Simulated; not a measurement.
# ClSe4Cu2Zn, PBEsol: a self-consistent calculation at fixed positions

Program: an electronic-structure code (development build), plane waves with its own PAW datasets. The cell is a known structure type with other elements put in, at an estimated volume. It was generated, and needn't be a real material.

## Input

Lengths are in Å, energies in eV and positions fractional. Keys for the starting density, mixing and convergence are left out.

```yaml
crystal:
  lattice:
    - [0.0, 5.747899, 0.0]
    - [5.747899, 0.0, 0.0]
    - [2.873949, 2.873949, -5.728396]
  atoms:
    - { symbol: Cl, position: [0.5, 0.5, 0.0] }
    - { symbol: Se, position: [0.6301, 0.6301, 0.2572] }
    - { symbol: Se, position: [0.3699, 0.8873, 0.7428] }
    - { symbol: Se, position: [0.1127, 0.1127, 0.2572] }
    - { symbol: Se, position: [0.8873, 0.3699, 0.7428] }
    - { symbol: Cu, position: [0.75, 0.25, 0.5] }
    - { symbol: Cu, position: [0.25, 0.75, 0.5] }
    - { symbol: Zn, position: [0.0, 0.0, 0.0] }
kpoints:
  mp_grid: { grid: [4, 4, 3], shift: [0.5, 0.5, 0.5] }
magnetization:
  spin_polarized: false
scf:
  occupations: { method: fermi_dirac }
  lower_state_search: "off"
hamiltonian:
  pseudopotentials: { kind: paw }
  xc: pbesol
basis:
  ecutwfc: 420
```

## Result

- Free energy: -39215.3810 eV per cell, -4901.9226 eV per atom (its zero depends on the PAW datasets)
- Energy extrapolated to zero smearing: -39215.2943 eV per cell
- Valence electrons: 121
- k-points at the start of the run: 16
- Spin: not polarised

Electrons near each atom are the smooth valence density's integral over a sphere (radii in Å: Cl 1.28, Se 1.40, Cu 1.40, Zn 1.40). The spheres may overlap, only waves up to 11 Å⁻¹ are summed, and the values aren't ionic charges.

| Atom | Electrons |
|---|---|
| Cl 1 | 6.11 |
| Se 2 | 14.92 |
| Se 3 | 14.92 |
| Se 4 | 14.92 |
| Se 5 | 14.92 |
| Cu 6 | 18.44 |
| Cu 7 | 18.44 |
| Zn 8 | 11.34 |

Long-wave Fourier components of the smooth valence density, as its integral over the cell times exp(-iG·r), in electrons:

| h k l | d, Å | Re | Im |
|---|---|---|---|
| 0 0 1 | 5.728 | -21.2 | 0.00 |
| 0 1 0 | 5.138 | 7.06 | 0.00 |
| 0 1 1 | 5.138 | 7.06 | 0.00 |
| 1 0 0 | 5.138 | 7.06 | 0.00 |
| 1 0 1 | 5.138 | 7.06 | 0.00 |
| 1 1 1 | 4.064 | -18.0 | 0.00 |
| 1 -1 0 | 4.064 | -18.0 | 0.00 |
| 1 -1 1 | 3.315 | 42.9 | -45.8 |
| 1 -1 -1 | 3.315 | 42.9 | 45.8 |
| 1 1 0 | 3.315 | 42.9 | -45.8 |
| 1 1 2 | 3.315 | 42.9 | 45.8 |
| 0 1 2 | 3.181 | 3.17 | 0.00 |
| 1 0 2 | 3.181 | 3.17 | 0.00 |
| 0 1 -1 | 3.181 | 3.17 | 0.00 |

This state isn't known to be the ground state.
